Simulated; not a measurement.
# Se6Ga4, PBE: a self-consistent calculation at fixed positions

Program: an electronic-structure code (development build), plane waves with its own PAW datasets. The cell is a known structure type with other elements put in, then strained and with its atoms displaced. It was generated, and needn't be a real material.

## Input

Lengths are in Å, energies in eV and positions fractional. Keys for the starting density, mixing and convergence are left out.

```yaml
crystal:
  lattice:
    - [0.002184, 6.859124, 0.059172]
    - [6.041311, -3.427667, -0.013032]
    - [3.894296, -0.053882, -6.611957]
  atoms:
    - { symbol: Se, position: [0.752817, 0.324983, 0.993567] }
    - { symbol: Se, position: [0.566776, 0.330616, 0.483019] }
    - { symbol: Se, position: [0.047404, 0.981945, 0.017108] }
    - { symbol: Se, position: [0.92883, 0.999067, 0.496402] }
    - { symbol: Se, position: [0.406429, 0.679198, 0.988423] }
    - { symbol: Se, position: [0.228069, 0.640153, 0.515984] }
    - { symbol: Ga, position: [0.444655, 0.060699, 0.876372] }
    - { symbol: Ga, position: [0.636455, 0.085178, 0.374803] }
    - { symbol: Ga, position: [0.139883, 0.442175, 0.862721] }
    - { symbol: Ga, position: [0.300973, 0.422046, 0.363587] }
kpoints:
  mp_grid: { grid: [3, 4, 3], shift: [0.0, 0.0, 0.0] }
magnetization:
  spin_polarized: false
scf:
  occupations: { method: fermi_dirac }
  lower_state_search: "off"
hamiltonian:
  pseudopotentials: { kind: paw }
  xc: pbe
basis:
  ecutwfc: 420
```

## Result

- Free energy: -47950.7975 eV per cell, -4795.0797 eV per atom (its zero depends on the PAW datasets)
- Energy extrapolated to zero smearing: -47950.7864 eV per cell
- Valence electrons: 148
- k-points at the start of the run: 19
- Spin: not polarised

Electrons near each atom are the smooth valence density's integral over a sphere (radii in Å: Se 1.40, Ga 1.40). The spheres may overlap, only waves up to 11 Å⁻¹ are summed, and the values aren't ionic charges.

| Atom | Electrons |
|---|---|
| Se 1 | 15.04 |
| Se 2 | 15.09 |
| Se 3 | 14.84 |
| Se 4 | 14.93 |
| Se 5 | 15.18 |
| Se 6 | 15.04 |
| Ga 7 | 12.01 |
| Ga 8 | 11.93 |
| Ga 9 | 12.20 |
| Ga 10 | 12.11 |

Long-wave Fourier components of the smooth valence density, as the integral over the cell of the density times exp(-iG·r), in electrons:

| h k l | d, Å | Re | Im |
|---|---|---|---|
| 0 0 1 | 6.622 | 0.10 | -0.36 |
| 1 0 0 | 5.755 | -10.4 | -14.8 |
| 0 1 1 | 5.743 | -1.34 | 2.28 |
| 1 -1 0 | 5.707 | -14.2 | 16.1 |
| 0 1 0 | 5.215 | -0.22 | -18.7 |
| 1 -1 -1 | 5.121 | -11.8 | 7.30 |
| 1 0 1 | 5.056 | 13.4 | 1.63 |
| 1 0 -1 | 3.867 | -3.69 | -7.26 |
| 1 -1 1 | 3.810 | -7.02 | -12.7 |
| 0 1 2 | 3.794 | 23.4 | -1.64 |
| 1 1 1 | 3.473 | 4.62 | -55.7 |
| 1 -2 -1 | 3.472 | -1.59 | -51.8 |
| 2 -1 0 | 3.429 | 55.2 | 3.09 |
| 0 1 -1 | 3.355 | 6.80 | 6.45 |

This state isn't known to be the ground state.
